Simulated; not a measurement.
# TbN, a composed functional: a self-consistent calculation at fixed positions

Program: an electronic-structure code (development build), plane waves with its own PAW datasets. The cell is a known structure type with other elements put in, at an estimated volume. It was generated, and needn't be a real material.

## Input

Lengths are in Å, energies in eV and positions fractional. Keys for the starting density, mixing and convergence are left out.

```yaml
crystal:
  lattice:
    - [0.0, 2.486376, 2.486376]
    - [2.486376, 0.0, 2.486376]
    - [2.486376, 2.486376, 0.0]
  atoms:
    - { symbol: Tb, position: [0.0, 0.0, 0.0], spin: 6.0 }
    - { symbol: "N", position: [0.5, 0.5, 0.5] }
kpoints:
  mp_grid: { grid: [4, 4, 4], shift: [0, 0, 0] }
magnetization:
  spin_polarized: true
scf:
  occupations: { method: fermi_dirac }
hamiltonian:
  pseudopotentials: { kind: paw }
  xc:
    exchange: pbe
    correlation: pbe
    exx: { coeff: 0.253, omega: 0.288 }
basis:
  ecutwfc: 420
```

## Result

The hybrid ran on the mesh above. Its free energy and density were then corrected to a 6×6×6 mesh, by adding the change that a PBE run showed between the two meshes.

- Free energy: -10332.7381 eV per cell, -5166.3690 eV per atom (its zero depends on the PAW datasets)
- Valence electrons: 24
- k-points at the start of the run: 8
- Spin: collinear
- Total spin moment of the cell: about 6.0 μB

Electrons near each atom are the smooth valence density's integral over a sphere (radii in Å: Tb 1.40, N 1.02). The spheres may overlap, only waves up to 11 Å⁻¹ are summed, and the values aren't ionic charges. The spin moments are the program's own, from other spheres that don't overlap.

| Atom | Electrons | Spin moment, μB |
|---|---|---|
| Tb 1 | 16.78 | 5.97 |
| N 2 | 4.85 | -0.09 |

Long-wave Fourier components of the smooth valence density, as its integral over the cell times exp(-iG·r), in electrons:

| h k l | d, Å | Re | Im |
|---|---|---|---|
| 0 1 0 | 2.871 | 7.72 | 0.00 |
| 1 0 0 | 2.871 | 7.72 | 0.00 |
| 1 1 1 | 2.871 | 7.72 | 0.00 |
| 0 0 1 | 2.871 | 7.72 | 0.00 |
| 0 1 1 | 2.486 | 12.7 | 0.00 |
| 1 0 1 | 2.486 | 12.7 | 0.00 |
| 1 1 0 | 2.486 | 12.7 | 0.00 |
| 1 2 1 | 1.758 | 7.75 | 0.00 |
| 2 1 1 | 1.758 | 7.75 | 0.00 |
| 0 1 -1 | 1.758 | 7.75 | 0.00 |
| 1 0 -1 | 1.758 | 7.75 | 0.00 |
| 1 1 2 | 1.758 | 7.75 | 0.00 |
| 1 -1 0 | 1.758 | 7.75 | 0.00 |
| 0 1 2 | 1.499 | 3.68 | 0.00 |

This state isn't known to be the ground state. An open f shell has many self-consistent states, and a run often ends in a higher one.
